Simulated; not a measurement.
# In5SSe8, PBE: a self-consistent calculation at fixed positions

Program: an electronic-structure code (development build), plane waves with its own PAW datasets. The cell is a known structure type with other elements put in, then strained and with its atoms displaced. It was generated, and needn't be a real material.

## Input

Lengths are in Å, energies in eV and positions fractional. Keys for the starting density, mixing and convergence are left out.

```yaml
crystal:
  lattice:
    - [5.866616, -0.049555, -0.004742]
    - [-0.049555, 5.826515, 0.013113]
    - [-0.009513, 0.026306, 11.625362]
  atoms:
    - { symbol: In, position: [0.004196, 0.527693, 0.230695] }
    - { symbol: In, position: [0.464476, 0.980698, 0.783979] }
    - { symbol: In, position: [0.010182, 0.521233, 0.770924] }
    - { symbol: In, position: [0.421375, 0.034053, 0.239533] }
    - { symbol: S, position: [0.999135, 0.982258, 0.510763] }
    - { symbol: In, position: [0.520963, 0.516923, 0.992544] }
    - { symbol: Se, position: [0.200571, 0.214975, 0.111537] }
    - { symbol: Se, position: [0.22623, 0.711395, 0.894564] }
    - { symbol: Se, position: [0.786686, 0.744368, 0.118372] }
    - { symbol: Se, position: [0.785012, 0.258552, 0.889051] }
    - { symbol: Se, position: [0.738885, 0.753334, 0.613184] }
    - { symbol: Se, position: [0.721371, 0.276924, 0.382273] }
    - { symbol: Se, position: [0.289237, 0.31145, 0.610433] }
    - { symbol: Se, position: [0.271092, 0.720422, 0.429139] }
kpoints:
  mp_grid: { grid: [3, 3, 2], shift: [0.0, 0.0, 0.5] }
magnetization:
  spin_polarized: false
scf:
  occupations: { method: fermi_dirac, width: 0.0678 }
  lower_state_search: "off"
hamiltonian:
  pseudopotentials: { kind: paw }
  xc: pbe
basis:
  ecutwfc: 420
```

## Result

- Free energy: -72642.2967 eV per cell, -5188.7355 eV per atom (its zero depends on the PAW datasets)
- Energy extrapolated to zero smearing: -72642.2577 eV per cell
- Valence electrons: 199
- k-points at the start of the run: 9
- Spin: not polarised

Electrons near each atom are the smooth valence density's integral over a sphere (radii in Å: In 1.40, S 1.32, Se 1.40). The spheres may overlap, only waves up to 11 Å⁻¹ are summed, and the values aren't ionic charges.

| Atom | Electrons |
|---|---|
| In 1 | 11.62 |
| In 2 | 11.43 |
| In 3 | 11.74 |
| In 4 | 11.52 |
| S 5 | 5.13 |
| In 6 | 11.63 |
| Se 7 | 15.22 |
| Se 8 | 15.52 |
| Se 9 | 15.26 |
| Se 10 | 15.17 |
| Se 11 | 14.89 |
| Se 12 | 14.84 |
| Se 13 | 14.80 |
| Se 14 | 14.76 |

Long-wave Fourier components of the smooth valence density, as its integral over the cell times exp(-iG·r), in electrons:

| h k l | d, Å | Re | Im |
|---|---|---|---|
| 0 0 1 | 11.625 | 11.4 | 2.57 |
| 1 0 0 | 5.866 | -0.55 | -6.55 |
| 0 1 0 | 5.826 | -17.9 | 4.78 |
| 0 0 2 | 5.813 | -1.74 | 0.40 |
| 1 0 -1 | 5.240 | 0.48 | 5.01 |
| 1 0 1 | 5.234 | 2.50 | -1.03 |
| 0 1 1 | 5.218 | -13.9 | -6.64 |
| 0 1 -1 | 5.199 | -1.96 | 3.17 |
| 1 -1 0 | 4.169 | -21.0 | -6.15 |
| 1 0 -2 | 4.132 | -5.23 | 5.02 |
| 1 0 2 | 4.126 | -8.88 | -6.49 |
| 0 1 2 | 4.124 | -4.01 | 1.43 |
| 0 1 -2 | 4.106 | -12.1 | 10.2 |
| 1 1 0 | 4.099 | -20.1 | 1.42 |

This state isn't known to be the ground state.
